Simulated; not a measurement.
# LaCo2B2, PBE: a self-consistent calculation at fixed positions

Program: an electronic-structure code (development build), plane waves with its own PAW datasets. The cell is strained, with displaced atoms. It was generated, and needn't be a real material.

## Input

Lengths are in Å, energies in eV and positions fractional. Keys for the starting density, mixing and convergence are left out.

```yaml
crystal:
  lattice:
    - [0.060477, 3.655887, 0.103151]
    - [3.67397, 0.060477, 0.032141]
    - [1.821822, 1.712475, -5.125321]
  atoms:
    - { symbol: La, position: [0.994242, 0.955275, 0.001392] }
    - { symbol: Co, position: [0.683568, 0.314265, 0.497692] }
    - { symbol: Co, position: [0.259857, 0.823772, 0.444279] }
    - { symbol: B, position: [0.434646, 0.390305, 0.27482] }
    - { symbol: B, position: [0.561144, 0.598054, 0.767377] }
kpoints:
  mp_grid: { grid: [5, 5, 4], shift: [0.5, 0.0, 0.0] }
magnetization:
  spin_polarized: false
scf:
  occupations: { method: gaussian, width: 0.0701 }
  lower_state_search: "off"
hamiltonian:
  pseudopotentials: { kind: paw }
  xc: pbe
basis:
  ecutwfc: 420
```

## Result

- Free energy: -16813.5958 eV per cell, -3362.7192 eV per atom (its zero depends on the PAW datasets)
- Energy extrapolated to zero smearing: -16813.5932 eV per cell
- Valence electrons: 51
- k-points at the start of the run: 51
- Spin: not polarised

Electrons near each atom are the smooth valence density's integral over a sphere (radii in Å: La 1.40, Co 1.39, B 1.15). The spheres may overlap, only waves up to 11 Å⁻¹ are summed, and the values aren't ionic charges.

| Atom | Electrons |
|---|---|
| La 1 | 8.35 |
| Co 2 | 17.22 |
| Co 3 | 16.93 |
| B 4 | 3.20 |
| B 5 | 2.53 |

Long-wave Fourier components of the smooth valence density, as its integral over the cell times exp(-iG·r), in electrons:

| h k l | d, Å | Re | Im |
|---|---|---|---|
| 0 0 1 | 5.186 | -22.1 | -5.53 |
| 1 0 0 | 3.505 | -4.46 | -1.00 |
| 0 1 0 | 3.479 | 2.91 | 0.97 |
| 0 1 1 | 3.444 | 6.48 | 0.66 |
| 1 0 1 | 3.385 | 5.54 | 0.98 |
| 1 1 1 | 2.632 | -18.4 | 2.45 |
| 0 0 2 | 2.593 | 21.3 | 8.39 |
| 1 0 -1 | 2.583 | 13.0 | 0.18 |
| 1 -1 0 | 2.548 | -13.6 | -13.7 |
| 0 1 -1 | 2.538 | 0.33 | 3.63 |
| 0 1 2 | 2.497 | -2.62 | 0.86 |
| 1 0 2 | 2.443 | 6.00 | 0.66 |
| 1 1 0 | 2.397 | 23.8 | -4.53 |
| 1 -1 -1 | 2.312 | 20.7 | 7.86 |

This state isn't known to be the ground state.
